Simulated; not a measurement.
# Pd4Ge4, a composed functional: a self-consistent calculation at fixed positions

Program: an electronic-structure code (development build), plane waves with its own PAW datasets. The cell is a known structure type with other elements put in, at an estimated volume. It was generated, and needn't be a real material.

## Input

Lengths are in Å, energies in eV and positions fractional. Keys for the starting density, mixing and convergence are left out.

```yaml
crystal:
  lattice:
    - [6.20033261, 0.0, 0.0]
    - [0.0, 6.07432881, 0.0]
    - [0.0, 0.0, 3.31582545]
  atoms:
    - { symbol: Pd, position: [0.184, 0.01, 0.25] }
    - { symbol: Pd, position: [0.816, 0.99, 0.75] }
    - { symbol: Pd, position: [0.684, 0.49, 0.75] }
    - { symbol: Pd, position: [0.316, 0.51, 0.25] }
    - { symbol: Ge, position: [0.59, 0.195, 0.25] }
    - { symbol: Ge, position: [0.41, 0.805, 0.75] }
    - { symbol: Ge, position: [0.09, 0.305, 0.75] }
    - { symbol: Ge, position: [0.91, 0.695, 0.25] }
kpoints:
  mp_grid: { grid: [3, 3, 5], shift: [0.0, 0.0, 0.5] }
magnetization:
  spin_polarized: false
scf:
  occupations: { method: gaussian, width: 0.0286 }
  lower_state_search: "off"
hamiltonian:
  pseudopotentials: { kind: paw }
  xc: { exchange: { pbe: 0.77, rpw86: 0.23 }, correlation: pbesol }
basis:
  ecutwfc: 420
```

## Result

- Free energy: -45202.5898 eV per cell, -5650.3237 eV per atom (its zero depends on the PAW datasets)
- Energy extrapolated to zero smearing: -45202.5885 eV per cell
- Valence electrons: 128
- k-points at the start of the run: 12
- Spin: not polarised

Electrons near each atom are the smooth valence density's integral over a sphere (radii in Å: Pd 1.40, Ge 1.40). The spheres may overlap, only waves up to 11 Å⁻¹ are summed, and the values aren't ionic charges.

| Atom | Electrons |
|---|---|
| Pd 1 | 17.64 |
| Pd 2 | 17.64 |
| Pd 3 | 17.64 |
| Pd 4 | 17.64 |
| Ge 5 | 13.15 |
| Ge 6 | 13.15 |
| Ge 7 | 13.15 |
| Ge 8 | 13.15 |

Long-wave Fourier components of the smooth valence density, as its integral over the cell times exp(-iG·r), in electrons:

| h k l | d, Å | Re | Im |
|---|---|---|---|
| 1 1 0 | 4.339 | 10.2 | 0.00 |
| 1 -1 0 | 4.339 | 10.2 | 0.00 |
| 2 0 0 | 3.100 | -15.6 | 0.00 |
| 0 2 0 | 3.037 | 16.8 | 0.00 |
| 1 0 1 | 2.924 | -21.4 | 0.00 |
| 1 0 -1 | 2.924 | 21.4 | 0.00 |
| 2 1 0 | 2.761 | -33.3 | 0.00 |
| 2 -1 0 | 2.761 | 33.3 | 0.00 |
| 1 2 0 | 2.728 | 7.54 | 0.00 |
| 1 -2 0 | 2.728 | -7.54 | 0.00 |
| 1 1 1 | 2.635 | 27.3 | 0.00 |
| 1 1 -1 | 2.635 | -27.3 | 0.00 |
| 1 -1 1 | 2.635 | -27.3 | 0.00 |
| 1 -1 -1 | 2.635 | 27.3 | 0.00 |

This state isn't known to be the ground state.
